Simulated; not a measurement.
# Al8Lu4Ge8, PBE: a self-consistent calculation at fixed positions

Program: an electronic-structure code (development build), plane waves with its own PAW datasets. The cell is strained, with displaced atoms. It was generated, and needn't be a real material.

## Input

Lengths are in Å, energies in eV and positions fractional. Keys for the starting density, mixing and convergence are left out.

```yaml
crystal:
  lattice:
    - [8.502264, 0.141601, 0.043603]
    - [-4.128501, 7.237093, -0.206577]
    - [0.034668, -0.169636, 6.966797]
  atoms:
    - { symbol: Al, position: [0.193463, 0.343168, 0.625465] }
    - { symbol: Al, position: [0.145035, 0.821333, 0.646096] }
    - { symbol: Al, position: [0.685289, 0.330895, 0.623736] }
    - { symbol: Al, position: [0.662904, 0.838302, 0.62581] }
    - { symbol: Al, position: [0.34507, 0.171688, 0.361179] }
    - { symbol: Al, position: [0.313089, 0.641376, 0.365224] }
    - { symbol: Al, position: [0.866302, 0.16898, 0.360205] }
    - { symbol: Al, position: [0.80508, 0.660188, 0.406518] }
    - { symbol: Lu, position: [0.99743, 0.028792, 0.0322] }
    - { symbol: Lu, position: [0.005487, 0.502027, 0.00065] }
    - { symbol: Lu, position: [0.49821, 0.001387, 0.01979] }
    - { symbol: Lu, position: [0.482815, 0.47569, 0.986852] }
    - { symbol: Ge, position: [0.202492, 0.31346, 0.276938] }
    - { symbol: Ge, position: [0.147588, 0.819498, 0.21253] }
    - { symbol: Ge, position: [0.617833, 0.309666, 0.225967] }
    - { symbol: Ge, position: [0.654383, 0.839763, 0.245569] }
    - { symbol: Ge, position: [0.350177, 0.156426, 0.729994] }
    - { symbol: Ge, position: [0.347066, 0.655751, 0.743336] }
    - { symbol: Ge, position: [0.836889, 0.171723, 0.75411] }
    - { symbol: Ge, position: [0.830195, 0.689193, 0.751473] }
kpoints:
  mp_grid: { grid: [3, 3, 3], shift: [0.0, 0.0, 0.0] }
magnetization:
  spin_polarized: false
scf:
  occupations: { method: fermi_dirac, width: 0.0203 }
  lower_state_search: "off"
hamiltonian:
  pseudopotentials: { kind: paw }
  xc: pbe
basis:
  ecutwfc: 420
```

## Result

- Free energy: -97592.2279 eV per cell, -4879.6114 eV per atom (its zero depends on the PAW datasets)
- Energy extrapolated to zero smearing: -97592.2205 eV per cell
- Valence electrons: 236
- k-points at the start of the run: 14
- Spin: not polarised

Electrons near each atom are the smooth valence density's integral over a sphere (radii in Å: Al 1.40, Lu 1.40, Ge 1.40). The spheres may overlap, only waves up to 11 Å⁻¹ are summed, and the values aren't ionic charges.

| Atom | Electrons |
|---|---|
| Al 1 | 2.19 |
| Al 2 | 1.97 |
| Al 3 | 2.02 |
| Al 4 | 2.17 |
| Al 5 | 2.49 |
| Al 6 | 2.02 |
| Al 7 | 2.03 |
| Al 8 | 2.00 |
| Lu 9 | 22.83 |
| Lu 10 | 22.77 |
| Lu 11 | 22.87 |
| Lu 12 | 22.80 |
| Ge 13 | 13.47 |
| Ge 14 | 13.02 |
| Ge 15 | 13.20 |
| Ge 16 | 13.11 |
| Ge 17 | 13.14 |
| Ge 18 | 13.15 |
| Ge 19 | 13.11 |
| Ge 20 | 13.17 |

Long-wave Fourier components of the smooth valence density, as its integral over the cell times exp(-iG·r), in electrons:

| h k l | d, Å | Re | Im |
|---|---|---|---|
| 1 0 0 | 7.455 | -7.11 | -5.27 |
| 0 1 0 | 7.298 | 3.18 | -8.54 |
| 1 -1 0 | 7.239 | 5.90 | 1.61 |
| 0 0 1 | 6.960 | 80.1 | -4.96 |
| 0 1 -1 | 5.167 | 4.15 | 6.62 |
| 1 0 -1 | 5.127 | 4.94 | -0.03 |
| 1 -1 1 | 5.106 | -7.59 | -3.71 |
| 1 0 1 | 5.048 | -3.39 | -0.17 |
| 1 -1 -1 | 4.933 | -2.63 | 1.76 |
| 0 1 1 | 4.916 | -2.05 | -13.1 |
| 1 1 0 | 4.285 | -2.28 | 12.5 |
| 2 -1 0 | 4.249 | -3.22 | 2.48 |
| 1 -2 0 | 4.162 | 0.03 | 9.16 |
| 2 0 0 | 3.727 | 39.1 | 5.79 |

This state isn't known to be the ground state.
